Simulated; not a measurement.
# TbAs, revPBE: a self-consistent calculation at fixed positions

Program: an electronic-structure code (development build), plane waves with its own PAW datasets. The cell is strained, with displaced atoms. It was generated, and needn't be a real material.

## Input

Lengths are in Å, energies in eV and positions fractional. Keys for the starting density, mixing and convergence are left out.

```yaml
crystal:
  lattice:
    - [0.079999, 2.820828, 2.794532]
    - [3.006187, -0.052172, 2.926703]
    - [2.928706, 2.875517, 0.02531]
  atoms:
    - { symbol: Tb, position: [0.512851, 0.490269, 0.539239] }
    - { symbol: As, position: [0.03849, 0.974687, 0.035359] }
kpoints:
  mp_grid: { grid: [6, 5, 5], shift: [0.0, 0.0, 0.5] }
magnetization:
  spin_polarized: false
scf:
  occupations: { method: fermi_dirac }
  lower_state_search: "off"
hamiltonian:
  pseudopotentials: { kind: paw }
  xc: revpbe
basis:
  ecutwfc: 420
```

## Result

- Free energy: -14809.4714 eV per cell, -7404.7357 eV per atom (its zero depends on the PAW datasets)
- Energy extrapolated to zero smearing: -14809.0698 eV per cell
- Valence electrons: 34
- k-points at the start of the run: 76
- Spin: not polarised

Electrons near each atom are the smooth valence density's integral over a sphere (radii in Å: Tb 1.40, As 1.40). The spheres may overlap, only waves up to 11 Å⁻¹ are summed, and the values aren't ionic charges.

| Atom | Electrons |
|---|---|
| Tb 1 | 16.88 |
| As 2 | 14.23 |

Long-wave Fourier components of the smooth valence density, as its integral over the cell times exp(-iG·r), in electrons:

| h k l | d, Å | Re | Im |
|---|---|---|---|
| 0 1 0 | 3.429 | -1.88 | 0.97 |
| 1 1 1 | 3.346 | -1.78 | 0.05 |
| 0 0 1 | 3.309 | -1.59 | 0.67 |
| 1 0 0 | 3.225 | -1.93 | -1.56 |
| 0 1 1 | 2.924 | 21.1 | -2.72 |
| 1 0 1 | 2.873 | 19.4 | -8.00 |
| 1 1 0 | 2.843 | 20.8 | -1.03 |
| 1 2 1 | 2.096 | 15.4 | -2.75 |
| 0 1 -1 | 2.060 | 14.4 | 5.14 |
| 1 1 2 | 2.052 | 13.3 | -7.58 |
| 1 -1 0 | 2.047 | 14.6 | -3.96 |
| 1 0 -1 | 1.985 | 14.6 | 1.12 |
| 2 1 1 | 1.984 | 13.2 | -6.26 |
| 0 2 1 | 1.788 | -0.27 | 1.42 |

This state isn't known to be the ground state.
